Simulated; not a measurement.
# Tb4Sn2S10, PBE: a self-consistent calculation at fixed positions

Program: an electronic-structure code (development build), plane waves with its own PAW datasets. The cell is a slab in vacuum. It was generated, and needn't be a real material.

## Input

Lengths are in Å, energies in eV and positions fractional. Keys for the starting density, mixing and convergence are left out.

```yaml
crystal:
  lattice:
    - [8.867531, 0.0, 0.0]
    - [0.122081, -11.803852, 0.0]
    - [0.0, 0.0, 19.98393653]
  atoms:
    - { symbol: Tb, position: [0.535392, 0.166031, 0.42721416] }
    - { symbol: Tb, position: [0.47111, 0.816641, 0.44688228] }
    - { symbol: Tb, position: [0.161402, 0.33302, 0.50822291] }
    - { symbol: Tb, position: [0.103469, 0.672907, 0.51195265] }
    - { symbol: Sn, position: [0.018738, 0.005088, 0.42534162] }
    - { symbol: Sn, position: [0.61151, 0.497595, 0.50959198] }
    - { symbol: S, position: [0.266267, 0.10134, 0.49322165] }
    - { symbol: S, position: [0.018089, 0.934051, 0.53880326] }
    - { symbol: S, position: [0.861828, 0.412088, 0.5679436] }
    - { symbol: S, position: [0.379248, 0.606798, 0.45837687] }
    - { symbol: S, position: [0.883294, 0.174693, 0.45375542] }
    - { symbol: S, position: [0.38735, 0.80688, 0.57465838] }
    - { symbol: S, position: [0.483409, 0.29849, 0.53482832] }
    - { symbol: S, position: [0.771534, 0.688014, 0.48400599] }
    - { symbol: S, position: [0.614704, 0.999009, 0.51412942] }
    - { symbol: S, position: [0.05884, 0.51468, 0.42817511] }
kpoints:
  mp_grid: { grid: [2, 2, 1], shift: [0.5, 0.5, 0.0] }
magnetization:
  spin_polarized: false
scf:
  occupations: { method: gaussian, width: 0.088 }
  lower_state_search: "off"
hamiltonian:
  pseudopotentials: { kind: paw }
  xc: pbe
efield:
  axis: 3
  dipole_correction: true
basis:
  ecutwfc: 420
```

## Result

- Free energy: -60828.9635 eV per cell, -3801.8102 eV per atom (its zero depends on the PAW datasets)
- Energy extrapolated to zero smearing: -60828.8224 eV per cell
- Valence electrons: 164
- k-points at the start of the run: 2
- Spin: not polarised

Electrons near each atom are the smooth valence density's integral over a sphere (radii in Å: Tb 1.40, Sn 1.40, S 1.32). The spheres may overlap, only waves up to 11 Å⁻¹ are summed, and the values aren't ionic charges.

| Atom | Electrons |
|---|---|
| Tb 1 | 16.82 |
| Tb 2 | 16.83 |
| Tb 3 | 16.69 |
| Tb 4 | 16.77 |
| Sn 5 | 12.25 |
| Sn 6 | 11.99 |
| S 7 | 5.13 |
| S 8 | 5.09 |
| S 9 | 5.05 |
| S 10 | 5.28 |
| S 11 | 5.21 |
| S 12 | 5.03 |
| S 13 | 5.19 |
| S 14 | 5.09 |
| S 15 | 5.03 |
| S 16 | 5.19 |

Long-wave Fourier components of the smooth valence density, as the integral over the cell of the density times exp(-iG·r), in electrons:

| h k l | d, Å | Re | Im |
|---|---|---|---|
| 0 0 1 | 19.984 | -154 | -15.5 |
| 0 1 0 | 11.804 | 0.32 | 0.79 |
| 0 1 1 | 10.163 | -0.83 | -11.9 |
| 0 1 -1 | 10.163 | 4.05 | 9.44 |
| 0 0 2 | 9.992 | 128 | 26.7 |
| 1 0 0 | 8.867 | -7.08 | -16.7 |
| 1 0 1 | 8.105 | 6.61 | 21.1 |
| 1 0 -1 | 8.105 | 6.12 | 11.8 |
| 0 1 2 | 7.626 | -3.14 | 21.1 |
| 0 1 -2 | 7.626 | -10.5 | -16.5 |
| 1 1 0 | 7.125 | -1.35 | 1.52 |
| 1 -1 0 | 7.055 | -12.0 | 1.75 |
| 1 1 1 | 6.711 | 5.26 | -2.29 |
| 1 1 -1 | 6.711 | -0.88 | -1.13 |

This state isn't known to be the ground state. Spin polarisation was switched off, and a magnetic state may lie much lower.
